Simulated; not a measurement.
# ThBa2Cu2S5, r2SCAN +U: a self-consistent calculation at fixed positions

Program: an electronic-structure code (development build), plane waves with its own PAW datasets. The cell is strained, with displaced atoms. It was generated, and needn't be a real material.

## Input

Lengths are in Å, energies in eV and positions fractional. Keys for the starting density, mixing and convergence are left out.

```yaml
crystal:
  lattice:
    - [-0.069011, 4.042499, -0.006782]
    - [6.940404, -2.134942, 0.053166]
    - [-2.84195, 2.080318, -8.400518]
  atoms:
    - { symbol: Th, position: [0.965633, 0.024471, 0.997111] }
    - { symbol: Ba, position: [0.190553, 0.642117, 0.330691] }
    - { symbol: Ba, position: [0.830635, 0.340801, 0.734128] }
    - { symbol: Cu, position: [0.593031, 0.778402, 0.640642] }
    - { symbol: Cu, position: [0.4881, 0.161109, 0.271938] }
    - { symbol: S, position: [0.165775, 0.979093, 0.65202] }
    - { symbol: S, position: [0.818431, 0.993216, 0.28098] }
    - { symbol: S, position: [0.43201, 0.676808, 0.897702] }
    - { symbol: S, position: [0.55861, 0.263611, 0.018025] }
    - { symbol: S, position: [0.464066, 0.482752, 0.478368] }
kpoints:
  mp_grid: { grid: [5, 3, 2], shift: [0.0, 0.0, 0.0] }
magnetization:
  spin_polarized: true
scf:
  occupations: { method: cold, width: 0.2844 }
hamiltonian:
  pseudopotentials: { kind: paw }
  xc: r2scan
  hubbard:
    projectors: all-electron-ortho-atomic
    sites:
      - { species: Cu, l: d, u_eff: 6.54 }
      - { species: S, l: p, u_eff: 0.0 }
    v: [{ species: [Cu, S], l: [d, p], v: 0.88, r_cut: 2.509 }]
basis:
  ecutwfc: 500
```

## Result

- Free energy: -42978.9045 eV per cell, -4297.8905 eV per atom (its zero depends on the PAW datasets)
- Energy extrapolated to zero smearing: -42978.9045 eV per cell
- Valence electrons: 100
- k-points at the start of the run: 16
- Spin: collinear, with every site's spin moment under 0.01 μB

Electrons near each atom are the smooth valence density's integral over a sphere (radii in Å: Th 1.40, Ba 1.40, Cu 1.40, S 1.32). The spheres may overlap, only waves up to 11 Å⁻¹ are summed, and the values aren't ionic charges.

| Atom | Electrons |
|---|---|
| Th 1 | 8.67 |
| Ba 2 | 7.47 |
| Ba 3 | 7.42 |
| Cu 4 | 18.82 |
| Cu 5 | 18.79 |
| S 6 | 5.43 |
| S 7 | 5.58 |
| S 8 | 5.39 |
| S 9 | 5.66 |
| S 10 | 5.65 |

Long-wave Fourier components of the smooth valence density, as the integral over the cell of the density times exp(-iG·r), in electrons:

| h k l | d, Å | Re | Im |
|---|---|---|---|
| 0 0 1 | 8.377 | -8.89 | -1.70 |
| 0 1 0 | 6.531 | 15.1 | 0.49 |
| 0 1 -1 | 6.219 | 27.8 | -5.60 |
| 0 1 1 | 4.493 | -15.9 | -19.8 |
| 0 1 -2 | 4.197 | -19.1 | 15.6 |
| 0 0 2 | 4.188 | -16.9 | -6.06 |
| 1 -1 1 | 3.879 | -20.9 | 5.20 |
| 1 0 0 | 3.808 | -26.7 | 7.72 |
| 1 -1 0 | 3.713 | 0.48 | 4.17 |
| 1 0 1 | 3.659 | 1.72 | 4.75 |
| 0 2 -1 | 3.443 | 28.9 | 3.04 |
| 1 -1 2 | 3.354 | 25.3 | -1.49 |
| 1 0 -1 | 3.302 | 18.9 | -5.91 |
| 0 2 0 | 3.266 | -14.8 | -10.3 |

This state isn't known to be the ground state.
